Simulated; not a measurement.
# NdO6C3H3, PBE: a self-consistent calculation at fixed positions

Program: an electronic-structure code (development build), plane waves with its own PAW datasets. The cell is strained, with displaced atoms. It was generated, and needn't be a real material.

## Input

Lengths are in Å, energies in eV and positions fractional. Keys for the starting density, mixing and convergence are left out.

```yaml
crystal:
  lattice:
    - [5.254006, 3.093225, 1.381777]
    - [-5.222287, 3.037113, 1.384426]
    - [-0.032735, -6.090295, 1.292715]
  atoms:
    - { symbol: Nd, position: [0.776975, 0.785782, 0.78758] }
    - { symbol: O, position: [0.202531, 0.214852, 0.472027] }
    - { symbol: O, position: [0.493359, 0.222681, 0.220892] }
    - { symbol: O, position: [0.183006, 0.43118, 0.192174] }
    - { symbol: O, position: [0.967813, 0.562736, 0.954827] }
    - { symbol: O, position: [0.931041, 0.935164, 0.521899] }
    - { symbol: O, position: [0.559555, 0.951454, 0.963143] }
    - { symbol: C, position: [0.171326, 0.619076, 0.149225] }
    - { symbol: C, position: [0.209623, 0.197929, 0.668351] }
    - { symbol: C, position: [0.623068, 0.171012, 0.186016] }
    - { symbol: H, position: [0.450747, 0.961591, 0.449088] }
    - { symbol: H, position: [0.412146, 0.416407, 0.949607] }
    - { symbol: H, position: [0.9297, 0.388715, 0.378743] }
kpoints:
  mp_grid: { grid: [5, 5, 5], shift: [0.0, 0.0, 0.5] }
magnetization:
  spin_polarized: false
scf:
  occupations: { method: fermi_dirac }
  lower_state_search: "off"
hamiltonian:
  pseudopotentials: { kind: paw }
  xc: pbe
basis:
  ecutwfc: 420
```

## Result

- Free energy: -11531.6305 eV per cell, -887.0485 eV per atom (its zero depends on the PAW datasets)
- Energy extrapolated to zero smearing: -11531.3096 eV per cell
- Valence electrons: 65
- k-points at the start of the run: 63
- Spin: not polarised

Electrons near each atom are the smooth valence density's integral over a sphere (radii in Å: Nd 1.40, O 0.95, C 1.06, H 0.66). The spheres may overlap, only waves up to 11 Å⁻¹ are summed, and the values aren't ionic charges.

| Atom | Electrons |
|---|---|
| Nd 1 | 11.40 |
| O 2 | 6.00 |
| O 3 | 6.36 |
| O 4 | 5.91 |
| O 5 | 6.34 |
| O 6 | 6.03 |
| O 7 | 6.14 |
| C 8 | 6.23 |
| C 9 | 5.87 |
| C 10 | 6.98 |
| H 11 | 0.71 |
| H 12 | 0.95 |
| H 13 | 0.83 |

Long-wave Fourier components of the smooth valence density, as the integral over the cell of the density times exp(-iG·r), in electrons:

| h k l | d, Å | Re | Im |
|---|---|---|---|
| 1 0 -1 | 5.298 | 7.07 | 0.01 |
| 0 1 -1 | 5.249 | 8.73 | 1.14 |
| 1 -1 0 | 5.238 | 8.19 | 1.69 |
| 1 0 0 | 3.722 | 3.99 | 0.22 |
| 0 1 0 | 3.717 | 3.66 | -2.09 |
| 0 0 1 | 3.683 | 4.89 | -2.01 |
| 1 1 -1 | 3.067 | -15.3 | 11.6 |
| 1 1 -2 | 3.051 | -6.04 | -1.07 |
| 2 -1 -1 | 3.045 | -8.28 | 4.21 |
| 1 -1 -1 | 3.020 | -15.2 | -10.3 |
| 1 -2 1 | 3.017 | -7.26 | -0.01 |
| 1 -1 1 | 3.006 | -15.6 | 12.1 |
| 2 0 -1 | 2.654 | 12.3 | 0.74 |
| 2 0 -2 | 2.649 | 15.3 | 0.34 |

This state isn't known to be the ground state. Spin polarisation was switched off, and a magnetic state may lie much lower.
